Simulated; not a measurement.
# KLaO2, HSE06 with spin-orbit coupling: a self-consistent calculation at fixed positions

Program: an electronic-structure code (development build), plane waves with its own PAW datasets. The cell is strained, with displaced atoms. It was generated, and needn't be a real material.

## Input

Lengths are in Å, energies in eV and positions fractional. Keys for the starting density, mixing and convergence are left out.

```yaml
crystal:
  lattice:
    - [3.691933, 0.012105, 0.048575]
    - [-1.835483, 3.154058, 0.01328]
    - [-1.760594, 1.120436, 6.095781]
  atoms:
    - { symbol: K, position: [0.01787, 0.003449, 0.990261] }
    - { symbol: La, position: [0.482168, 0.510965, 0.520279] }
    - { symbol: O, position: [0.229724, 0.782426, 0.713102] }
    - { symbol: O, position: [0.762129, 0.210539, 0.285893] }
kpoints:
  mp_grid: { grid: [3, 4, 2], shift: [0, 0, 0] }
magnetization:
  noncollinear: true
  spin_orbit: true
scf:
  occupations: { method: fermi_dirac }
hamiltonian:
  pseudopotentials: { kind: paw_fr }
  xc: hse06
basis:
  ecutwfc: 420
```

## Result

The hybrid ran on the mesh above. Its free energy and density were then corrected to a 6×6×3 mesh, by adding the change that a PBE run showed between the two meshes.

- Free energy: -8931.3185 eV per cell, -2232.8296 eV per atom (its zero depends on the PAW datasets)
- Valence electrons: 32
- k-points at the start of the run: 14
- Spin: spinor wavefunctions, with every site's spin moment under 0.01 μB

Electrons near each atom are the smooth valence density's integral over a sphere (radii in Å: K 1.40, La 1.40, O 0.95). The spheres may overlap, only waves up to 11 Å⁻¹ are summed, and the values aren't ionic charges.

| Atom | Electrons |
|---|---|
| K 1 | 7.92 |
| La 2 | 8.25 |
| O 3 | 5.71 |
| O 4 | 5.64 |

Long-wave Fourier components of the smooth valence density, as the integral over the cell of the density times exp(-iG·r), in electrons:

| h k l | d, Å | Re | Im |
|---|---|---|---|
| 0 0 1 | 6.105 | -3.26 | 1.44 |
| 1 0 0 | 3.167 | 1.91 | -1.07 |
| 1 -1 -1 | 3.126 | 0.15 | -2.10 |
| 0 1 0 | 3.101 | 3.13 | 0.23 |
| 0 0 2 | 3.052 | 0.77 | -0.50 |
| 1 -1 0 | 3.013 | 0.29 | 0.25 |
| 0 1 1 | 3.009 | -0.22 | -0.83 |
| 1 0 -1 | 2.985 | -0.28 | -0.13 |
| 1 0 1 | 2.664 | 15.8 | -0.06 |
| 1 -1 -2 | 2.598 | 15.3 | 0.37 |
| 0 1 -1 | 2.572 | 14.7 | -0.03 |
| 0 1 2 | 2.421 | 3.28 | 1.29 |
| 1 -1 1 | 2.414 | 5.42 | -0.23 |
| 1 0 -2 | 2.367 | 4.09 | -1.74 |

This state isn't known to be the ground state.
